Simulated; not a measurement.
# Fe2W2O8, PBE +U: a self-consistent calculation at fixed positions

Program: an electronic-structure code (development build), plane waves with its own PAW datasets. The cell matches entry 9008124 of the Crystallography Open Database, at 0.966 times its volume per atom.

## Input

Lengths are in Å, energies in eV and positions fractional. Keys for the starting density, mixing and convergence are left out.

```yaml
crystal:
  lattice:
    - [4.67617834, 0.0, 0.0]
    - [0.0, 5.63810679, 0.0]
    - [0.0, 0.0, 4.89565225]
  atoms:
    - { symbol: Fe, position: [0.5, 0.6744, 0.25], spin: 4.0 }
    - { symbol: Fe, position: [0.5, 0.3256, 0.75], spin: -4.0 }
    - { symbol: W, position: [0.0, 0.1799, 0.25], spin: 1.0 }
    - { symbol: W, position: [0.0, 0.8201, 0.75], spin: -1.0 }
    - { symbol: O, position: [0.2159, 0.105, 0.566] }
    - { symbol: O, position: [0.7841, 0.105, 0.934] }
    - { symbol: O, position: [0.7841, 0.895, 0.434] }
    - { symbol: O, position: [0.2159, 0.895, 0.066] }
    - { symbol: O, position: [0.2538, 0.3744, 0.1096] }
    - { symbol: O, position: [0.7462, 0.3744, 0.3904] }
    - { symbol: O, position: [0.7462, 0.6256, 0.8904] }
    - { symbol: O, position: [0.2538, 0.6256, 0.6096] }
kpoints:
  mp_grid: { grid: [4, 3, 4], shift: [0.0, 0.0, 0.0] }
magnetization:
  spin_polarized: true
scf:
  occupations: { method: tetrahedron }
hamiltonian:
  pseudopotentials: { kind: paw }
  xc: pbe
  hubbard: { projectors: atomic, sites: [{ species: Fe, l: d, u_eff: 2.82 }] }
basis:
  ecutwfc: 420
```

## Result

- Free energy: -34269.3156 eV per cell, -2855.7763 eV per atom (its zero depends on the PAW datasets)
- Valence electrons: 108
- k-points at the start of the run: 20
- Spin: collinear
- Total spin moment of the cell: about 0.0 μB

Electrons near each atom are the smooth valence density's integral over a sphere (radii in Å: Fe 1.40, W 1.40, O 0.95). The spheres may overlap, only waves up to 11 Å⁻¹ are summed, and the values aren't ionic charges. The spin moments are the program's own, from other spheres that don't overlap.

| Atom | Electrons | Spin moment, μB |
|---|---|---|
| Fe 1 | 15.46 | 3.34 |
| Fe 2 | 15.46 | -3.34 |
| W 3 | 13.97 | -0.01 |
| W 4 | 13.97 | 0.01 |
| O 5 | 5.84 | -0.02 |
| O 6 | 5.84 | -0.02 |
| O 7 | 5.84 | 0.02 |
| O 8 | 5.84 | 0.02 |
| O 9 | 5.84 | 0.00 |
| O 10 | 5.84 | 0.00 |
| O 11 | 5.84 | 0.00 |
| O 12 | 5.84 | 0.00 |

Long-wave Fourier components of the smooth valence density, as the integral over the cell of the density times exp(-iG·r), in electrons:

| h k l | d, Å | Re | Im |
|---|---|---|---|
| 0 1 0 | 5.638 | -1.53 | 0.00 |
| 1 0 0 | 4.676 | -2.61 | 0.00 |
| 0 1 1 | 3.697 | 2.41 | 0.00 |
| 0 1 -1 | 3.697 | -2.41 | 0.00 |
| 1 1 0 | 3.599 | 22.0 | 0.00 |
| 1 -1 0 | 3.599 | 22.0 | 0.00 |
| 1 1 1 | 2.900 | -30.9 | 0.00 |
| 1 1 -1 | 2.900 | 31.0 | 0.00 |
| 1 -1 1 | 2.900 | 30.9 | 0.00 |
| 1 -1 -1 | 2.900 | -31.0 | 0.00 |
| 0 2 0 | 2.819 | -17.2 | 0.00 |
| 0 0 2 | 2.448 | -17.6 | 0.00 |
| 0 2 1 | 2.443 | -9.17 | 0.00 |
| 0 2 -1 | 2.443 | 9.17 | 0.00 |

This state isn't known to be the ground state.
